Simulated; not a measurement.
# Mn3ZnN, PBEsol with spin-orbit coupling: a self-consistent calculation at fixed positions

Program: an electronic-structure code (development build), plane waves with its own PAW datasets. The cell is strained, with displaced atoms. It was generated, and needn't be a real material.

## Input

Lengths are in Å, energies in eV and positions fractional. Keys for the starting density, mixing and convergence are left out.

```yaml
crystal:
  lattice:
    - [3.7716, -0.018262, 0.009729]
    - [-0.018262, 3.754562, -0.000312]
    - [0.009729, -0.000312, 3.755952]
  atoms:
    - { symbol: Mn, position: [0.958844, 0.50165, 0.495004], spin: 4.5, spin_axis: [0.19833, -0.83718, -0.5097] }
    - { symbol: Mn, position: [0.49274, 0.997853, 0.490994], spin: 4.5, spin_axis: [0.19833, -0.83718, -0.5097] }
    - { symbol: Mn, position: [0.517702, 0.503039, 0.011051], spin: 4.5, spin_axis: [0.19833, -0.83718, -0.5097] }
    - { symbol: Zn, position: [0.021921, 0.9944, 0.991358] }
    - { symbol: "N", position: [0.500722, 0.519198, 0.528605] }
kpoints:
  mp_grid: { grid: [5, 5, 5], shift: [0.0, 0.5, 0.0] }
magnetization:
  noncollinear: true
  spin_orbit: true
scf:
  occupations: { method: fermi_dirac }
hamiltonian:
  pseudopotentials: { kind: paw_fr }
  xc: pbesol
basis:
  ecutwfc: 420
```

## Result

- Free energy: -15267.3309 eV per cell, -3053.4662 eV per atom (its zero depends on the PAW datasets)
- Energy extrapolated to zero smearing: -15267.2690 eV per cell
- Valence electrons: 62
- k-points at the start of the run: 125
- Spin: spinor wavefunctions
- Total spin moment of the cell: about (0.1, 0.0, -0.3) μB

Electrons near each atom are the smooth valence density's integral over a sphere (radii in Å: Mn 1.40, Zn 1.40, N 1.02). The spheres may overlap, only waves up to 11 Å⁻¹ are summed, and the values aren't ionic charges. The spin moments are the program's own, under a smooth weight round each atom that overlaps its neighbours', so an atom can show some of a neighbour's spin and they needn't add up to the total.

| Atom | Electrons | Spin moment (x, y, z), μB |
|---|---|---|
| Mn 1 | 15.52 | -0.65, 0.25, 1.37 |
| Mn 2 | 15.40 | -0.97, 0.10, -1.48 |
| Mn 3 | 15.42 | 1.67, -0.36, -0.22 |
| Zn 4 | 11.66 | 0.00, 0.00, -0.01 |
| N 5 | 5.45 | 0.00, 0.00, -0.02 |

Long-wave Fourier components of the smooth valence density, as its integral over the cell times exp(-iG·r), in electrons:

| h k l | d, Å | Re | Im |
|---|---|---|---|
| 1 0 0 | 3.771 | -6.49 | 2.54 |
| 0 0 1 | 3.756 | -6.05 | -0.67 |
| 0 1 0 | 3.754 | -6.07 | 1.30 |
| 1 -1 0 | 2.674 | 1.40 | -4.81 |
| 1 0 1 | 2.668 | 1.66 | -1.29 |
| 0 1 -1 | 2.655 | 1.22 | -0.45 |
| 0 1 1 | 2.655 | 1.10 | 0.17 |
| 1 0 -1 | 2.654 | 1.28 | -2.87 |
| 1 1 0 | 2.648 | 1.39 | -5.41 |
| 1 -1 1 | 2.182 | 28.2 | 1.18 |
| 1 -1 -1 | 2.174 | 28.4 | -0.70 |
| 1 1 1 | 2.168 | 28.2 | 1.98 |
| 1 1 -1 | 2.161 | 28.2 | 0.09 |
| 2 0 0 | 1.886 | 27.6 | 0.93 |

This state isn't known to be the ground state.
